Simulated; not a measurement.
# S2F2Tb2, PBE: a self-consistent calculation at fixed positions

Program: an electronic-structure code (development build), plane waves with its own PAW datasets. The cell matches entry 1532169 of the Crystallography Open Database, at 0.984 times its volume per atom.

## Input

Lengths are in Å, energies in eV and positions fractional. Keys for the starting density, mixing and convergence are left out.

```yaml
crystal:
  lattice:
    - [3.789957, 0.0, 0.0]
    - [0.0, 3.789957, 0.0]
    - [0.0, 0.0, 6.802268]
  atoms:
    - { symbol: S, position: [0.25, 0.25, 0.6461] }
    - { symbol: S, position: [0.75, 0.75, 0.3539] }
    - { symbol: F, position: [0.75, 0.25, 0.0] }
    - { symbol: F, position: [0.25, 0.75, 0.0] }
    - { symbol: Tb, position: [0.25, 0.25, 0.22887] }
    - { symbol: Tb, position: [0.75, 0.75, 0.77113] }
kpoints:
  mp_grid: { grid: [5, 5, 3], shift: [0.5, 0.5, 0.0] }
magnetization:
  spin_polarized: false
scf:
  occupations: { method: fermi_dirac }
  lower_state_search: "off"
hamiltonian:
  pseudopotentials: { kind: paw }
  xc: pbe
basis:
  ecutwfc: 420
```

## Result

- Free energy: -23309.2155 eV per cell, -3884.8692 eV per atom (its zero depends on the PAW datasets)
- Energy extrapolated to zero smearing: -23308.4169 eV per cell
- Valence electrons: 64
- k-points at the start of the run: 12
- Spin: not polarised

Electrons near each atom are the smooth valence density's integral over a sphere (radii in Å: S 1.32, F 0.96, Tb 1.40). The spheres may overlap, only waves up to 11 Å⁻¹ are summed, and the values aren't ionic charges.

| Atom | Electrons |
|---|---|
| S 1 | 5.39 |
| S 2 | 5.39 |
| F 3 | 6.73 |
| F 4 | 6.73 |
| Tb 5 | 16.79 |
| Tb 6 | 16.79 |

Long-wave Fourier components of the smooth valence density, as its integral over the cell times exp(-iG·r), in electrons:

| h k l | d, Å | Re | Im |
|---|---|---|---|
| 0 0 1 | 6.802 | 11.5 | 0.00 |
| 0 0 2 | 3.401 | -14.6 | 0.00 |
| 0 1 1 | 3.311 | -19.7 | 0.00 |
| 0 1 -1 | 3.311 | 19.7 | 0.00 |
| 1 0 1 | 3.311 | -19.7 | 0.00 |
| 1 0 -1 | 3.311 | 19.7 | 0.00 |
| 1 1 0 | 2.680 | -15.2 | 0.00 |
| 1 -1 0 | 2.680 | 15.2 | 0.00 |
| 0 1 2 | 2.531 | -8.82 | 0.00 |
| 0 1 -2 | 2.531 | 8.82 | 0.00 |
| 1 0 2 | 2.531 | -8.82 | 0.00 |
| 1 0 -2 | 2.531 | 8.82 | 0.00 |
| 1 1 1 | 2.493 | 9.34 | 0.00 |
| 1 1 -1 | 2.493 | 9.34 | 0.00 |

This state isn't known to be the ground state.
